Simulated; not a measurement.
# O3PbTi, ωPBEh: a self-consistent calculation at fixed positions

Program: an electronic-structure code (development build), plane waves with its own PAW datasets. The cell is strained, with displaced atoms. It was generated, and needn't be a real material.

## Input

Lengths are in Å, energies in eV and positions fractional. Keys for the starting density, mixing and convergence are left out.

```yaml
crystal:
  lattice:
    - [4.02500707, 0.0201451, -0.01502841]
    - [0.0201451, 4.07326947, 0.04631107]
    - [-0.01591728, 0.04905018, 4.09331033]
  atoms:
    - { symbol: O, position: [0.50274233, 0.00095065, 0.60567637] }
    - { symbol: O, position: [0.00077212, 0.49425821, 0.61610008] }
    - { symbol: O, position: [0.49637785, 0.5090086, 0.12905755] }
    - { symbol: Pb, position: [0.99555419, 0.00302796, 0.00114965] }
    - { symbol: Ti, position: [0.50539812, 0.49838764, 0.52883171], spin: 1.0 }
kpoints:
  mp_grid: { grid: [3, 3, 3], shift: [0, 0, 0] }
magnetization:
  spin_polarized: true
scf:
  occupations: { method: gaussian, width: 0.0225 }
hamiltonian:
  pseudopotentials: { kind: paw }
  xc: wpbeh
basis:
  ecutwfc: 420
```

## Result

The hybrid ran on the mesh above. Its free energy and density were then corrected to a 5×5×5 mesh, by adding the change that a PBE run showed between the two meshes.

- Free energy: -16104.1703 eV per cell, -3220.8341 eV per atom (its zero depends on the PAW datasets)
- Valence electrons: 44
- k-points at the start of the run: 14
- Spin: collinear, with every site's spin moment under 0.01 μB

Electrons near each atom are the smooth valence density's integral over a sphere (radii in Å: O 0.95, Pb 1.40, Ti 1.40). The spheres may overlap, only waves up to 11 Å⁻¹ are summed, and the values aren't ionic charges.

| Atom | Electrons |
|---|---|
| O 1 | 5.69 |
| O 2 | 5.70 |
| O 3 | 5.82 |
| Pb 4 | 11.74 |
| Ti 5 | 12.10 |

Long-wave Fourier components of the smooth valence density, as the integral over the cell of the density times exp(-iG·r), in electrons:

| h k l | d, Å | Re | Im |
|---|---|---|---|
| 0 0 1 | 4.092 | -3.46 | 4.37 |
| 0 1 0 | 4.072 | -4.31 | -0.19 |
| 1 0 0 | 4.025 | -4.31 | 0.50 |
| 0 1 1 | 2.921 | 11.2 | 1.94 |
| 1 0 -1 | 2.881 | 11.2 | -2.27 |
| 1 1 0 | 2.877 | 9.55 | -0.28 |
| 1 0 1 | 2.858 | 10.8 | 1.96 |
| 0 1 -1 | 2.853 | 10.3 | -1.41 |
| 1 -1 0 | 2.848 | 9.44 | 0.59 |
| 1 1 1 | 2.366 | 8.18 | -6.45 |
| 1 -1 -1 | 2.362 | 8.06 | 7.12 |
| 1 1 -1 | 2.342 | 8.15 | 6.62 |
| 1 -1 1 | 2.314 | 8.09 | -5.85 |
| 0 0 2 | 2.046 | 9.89 | -11.1 |

This state isn't known to be the ground state. A hybrid can settle in a wrong state on a partly filled d or f shell, so these values are doubtful.
